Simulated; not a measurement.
# Cu2Se2Co2O2, a composed functional: a self-consistent calculation at fixed positions

Program: an electronic-structure code (development build), plane waves with its own PAW datasets. The cell is a known structure type with other elements put in, then strained and with its atoms displaced. It was generated, and needn't be a real material.

## Input

Lengths are in Å, energies in eV and positions fractional. Keys for the starting density, mixing and convergence are left out.

```yaml
crystal:
  lattice:
    - [3.818163, -0.013895, -6.0e-05]
    - [-0.013895, 3.867945, -0.026755]
    - [-0.000135, -0.060518, 8.700846]
  atoms:
    - { symbol: Cu, position: [0.728873, 0.208526, 0.496222] }
    - { symbol: Cu, position: [0.264995, 0.754858, 0.476789] }
    - { symbol: Se, position: [0.213176, 0.250733, 0.324894] }
    - { symbol: Se, position: [0.730404, 0.743653, 0.64322] }
    - { symbol: Co, position: [0.225293, 0.748242, 0.000461] }
    - { symbol: Co, position: [0.740807, 0.24093, 0.024533] }
    - { symbol: O, position: [0.270375, 0.247872, 0.910184] }
    - { symbol: O, position: [0.762284, 0.716391, 0.077259] }
kpoints:
  mp_grid: { grid: [5, 5, 2], shift: [0.5, 0.5, 0.5] }
magnetization:
  spin_polarized: false
scf:
  occupations: { method: cold, width: 0.032 }
  lower_state_search: "off"
hamiltonian:
  pseudopotentials: { kind: paw }
  xc:
    exchange: { pbe: { weight: 1.0, kappa: 1.196, mu: 0.2299 } }
    correlation: lda
basis:
  ecutwfc: 420
```

## Result

- Free energy: -35840.2115 eV per cell, -4480.0264 eV per atom (its zero depends on the PAW datasets)
- Energy extrapolated to zero smearing: -35840.2121 eV per cell
- Valence electrons: 116
- k-points at the start of the run: 25
- Spin: not polarised

Electrons near each atom are the smooth valence density's integral over a sphere (radii in Å: Cu 1.40, Se 1.40, Co 1.39, O 0.95). The spheres may overlap, only waves up to 11 Å⁻¹ are summed, and the values aren't ionic charges.

| Atom | Electrons |
|---|---|
| Cu 1 | 18.89 |
| Cu 2 | 18.89 |
| Se 3 | 15.15 |
| Se 4 | 15.22 |
| Co 5 | 16.59 |
| Co 6 | 16.65 |
| O 7 | 5.53 |
| O 8 | 5.65 |

Long-wave Fourier components of the smooth valence density, as its integral over the cell times exp(-iG·r), in electrons:

| h k l | d, Å | Re | Im |
|---|---|---|---|
| 0 0 1 | 8.700 | -10.3 | -6.85 |
| 0 0 2 | 4.350 | 54.8 | -0.67 |
| 0 1 0 | 3.868 | 3.72 | 0.41 |
| 1 0 0 | 3.818 | -1.20 | 0.35 |
| 0 1 -1 | 3.553 | 10.9 | -2.01 |
| 0 1 1 | 3.516 | -19.6 | -2.20 |
| 1 0 -1 | 3.496 | 18.9 | 1.70 |
| 1 0 1 | 3.496 | -10.3 | -5.67 |
| 0 1 -2 | 2.910 | -15.1 | 3.65 |
| 0 0 3 | 2.900 | 16.0 | -6.45 |
| 0 1 2 | 2.871 | 23.4 | 6.11 |
| 1 0 -2 | 2.870 | -36.2 | 2.15 |
| 1 0 2 | 2.869 | 29.9 | 6.59 |
| 1 -1 0 | 2.727 | -23.2 | 2.36 |

This state isn't known to be the ground state.
